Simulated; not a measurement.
# MgS, r2SCAN: a self-consistent calculation at fixed positions

Program: an electronic-structure code (development build), plane waves with its own PAW datasets. The cell matches entry 8104342 of the Crystallography Open Database, at 0.978 times its volume per atom.

## Input

Lengths are in Å, energies in eV and positions fractional. Keys for the starting density, mixing and convergence are left out.

```yaml
crystal:
  lattice:
    - [0.0, 2.577801, 2.577801]
    - [2.577801, 0.0, 2.577801]
    - [2.577801, 2.577801, 0.0]
  atoms:
    - { symbol: Mg, position: [0.0, 0.0, 0.0] }
    - { symbol: S, position: [0.5, 0.5, 0.5] }
kpoints:
  mp_grid: { grid: [6, 6, 6], shift: [0.0, 0.0, 0.0] }
magnetization:
  spin_polarized: false
scf:
  occupations: { method: fermi_dirac, width: 0.0208 }
  lower_state_search: "off"
hamiltonian:
  pseudopotentials: { kind: paw }
  xc: r2scan
basis:
  ecutwfc: 500
```

## Result

- Free energy: -2835.5671 eV per cell, -1417.7835 eV per atom (its zero depends on the PAW datasets)
- Energy extrapolated to zero smearing: -2835.5671 eV per cell
- Valence electrons: 16
- k-points at the start of the run: 16
- Spin: not polarised

Electrons near each atom are the smooth valence density's integral over a sphere (radii in Å: Mg 1.40, S 1.32). The spheres may overlap, only waves up to 11 Å⁻¹ are summed, and the values aren't ionic charges.

| Atom | Electrons |
|---|---|
| Mg 1 | 8.98 |
| S 2 | 5.54 |

Long-wave Fourier components of the smooth valence density, as its integral over the cell times exp(-iG·r), in electrons:

| h k l | d, Å | Re | Im |
|---|---|---|---|
| 0 1 0 | 2.977 | 4.35 | 0.00 |
| 1 0 0 | 2.977 | 4.35 | 0.00 |
| 1 1 1 | 2.977 | 4.35 | 0.00 |
| 0 0 1 | 2.977 | 4.35 | 0.00 |
| 0 1 1 | 2.578 | 8.55 | 0.00 |
| 1 0 1 | 2.578 | 8.55 | 0.00 |
| 1 1 0 | 2.578 | 8.55 | 0.00 |
| 1 -1 0 | 1.823 | 5.85 | 0.00 |
| 1 2 1 | 1.823 | 5.85 | 0.00 |
| 2 1 1 | 1.823 | 5.85 | 0.00 |
| 0 1 -1 | 1.823 | 5.85 | 0.00 |
| 1 0 -1 | 1.823 | 5.85 | 0.00 |
| 1 1 2 | 1.823 | 5.85 | 0.00 |
| 0 2 1 | 1.554 | 4.78 | 0.00 |

This state isn't known to be the ground state.
